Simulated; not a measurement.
# Br4S4Cu4Pb4, r2SCAN +U: a self-consistent calculation at fixed positions

Program: an electronic-structure code (development build), plane waves with its own PAW datasets. The cell is a known structure type with other elements put in, then strained and with its atoms displaced. It was generated, and needn't be a real material.

## Input

Lengths are in Å, energies in eV and positions fractional. Keys for the starting density, mixing and convergence are left out.

```yaml
crystal:
  lattice:
    - [6.993834, -0.057911, -0.24838]
    - [-0.067263, 8.290172, -0.015793]
    - [-0.241671, -0.01323, 6.805649]
  atoms:
    - { symbol: Br, position: [0.92345, 0.610691, 0.400414] }
    - { symbol: Br, position: [0.103695, 0.370511, 0.912048] }
    - { symbol: Br, position: [0.602623, 0.148692, 0.910122] }
    - { symbol: Br, position: [0.405835, 0.859266, 0.412983] }
    - { symbol: S, position: [0.094568, 0.856667, 0.885144] }
    - { symbol: S, position: [0.891548, 0.162599, 0.381546] }
    - { symbol: S, position: [0.389629, 0.361568, 0.374713] }
    - { symbol: S, position: [0.595511, 0.646968, 0.880876] }
    - { symbol: Cu, position: [0.087403, 0.36823, 0.279652], spin: 1.0 }
    - { symbol: Cu, position: [0.916069, 0.644963, 0.798346], spin: 1.0 }
    - { symbol: Cu, position: [0.406508, 0.848451, 0.779055], spin: 1.0 }
    - { symbol: Cu, position: [0.57649, 0.132498, 0.281773], spin: 1.0 }
    - { symbol: Pb, position: [0.019337, 0.951629, 0.184158] }
    - { symbol: Pb, position: [0.969102, 0.024406, 0.695008] }
    - { symbol: Pb, position: [0.456121, 0.443738, 0.682268] }
    - { symbol: Pb, position: [0.526803, 0.536596, 0.212556] }
kpoints:
  mp_grid: { grid: [3, 2, 3], shift: [0.5, 0.5, 0.0] }
magnetization:
  spin_polarized: true
scf:
  occupations: { method: fermi_dirac }
hamiltonian:
  pseudopotentials: { kind: paw }
  xc: r2scan
  hubbard:
    sites: [{ species: Cu, l: d, u_eff: 1.67 }]
    projectors: all-electron-ortho-atomic
total_charge: -1
basis:
  ecutwfc: 500
```

## Result

- Free energy: -88988.4419 eV per cell, -5561.7776 eV per atom (its zero depends on the PAW datasets)
- Energy extrapolated to zero smearing: -88988.3408 eV per cell
- Valence electrons: 185
- k-points at the start of the run: 9
- Spin: collinear, with every site's spin moment under 0.01 μB

Electrons near each atom are the smooth valence density's integral over a sphere (radii in Å: Br 1.40, S 1.32, Cu 1.40, Pb 1.40). The spheres may overlap, only waves up to 11 Å⁻¹ are summed, and the values aren't ionic charges.

| Atom | Electrons |
|---|---|
| Br 1 | 6.14 |
| Br 2 | 6.14 |
| Br 3 | 6.12 |
| Br 4 | 6.14 |
| S 5 | 6.11 |
| S 6 | 5.62 |
| S 7 | 6.14 |
| S 8 | 5.66 |
| Cu 9 | 18.70 |
| Cu 10 | 18.49 |
| Cu 11 | 18.51 |
| Cu 12 | 18.42 |
| Pb 13 | 12.25 |
| Pb 14 | 12.47 |
| Pb 15 | 12.39 |
| Pb 16 | 12.42 |

Long-wave Fourier components of the smooth valence density, as its integral over the cell times exp(-iG·r), in electrons:

| h k l | d, Å | Re | Im |
|---|---|---|---|
| 0 1 0 | 8.289 | -2.24 | 1.75 |
| 1 0 0 | 6.980 | 0.69 | -2.89 |
| 0 0 1 | 6.793 | 0.75 | -1.40 |
| 1 -1 0 | 5.383 | 0.65 | 0.24 |
| 1 1 0 | 5.296 | 1.65 | 5.96 |
| 0 1 -1 | 5.266 | 44.1 | 11.0 |
| 0 1 1 | 5.242 | -41.7 | 15.7 |
| 1 0 -1 | 5.051 | 3.40 | 0.61 |
| 1 0 1 | 4.704 | 5.42 | 2.77 |
| 1 -1 -1 | 4.329 | -14.4 | -9.57 |
| 1 1 -1 | 4.297 | -14.8 | -7.74 |
| 0 2 0 | 4.145 | 14.6 | 4.79 |
| 1 -1 1 | 4.117 | 15.5 | -5.53 |
| 1 1 1 | 4.066 | 12.5 | 0.14 |

This state isn't known to be the ground state.
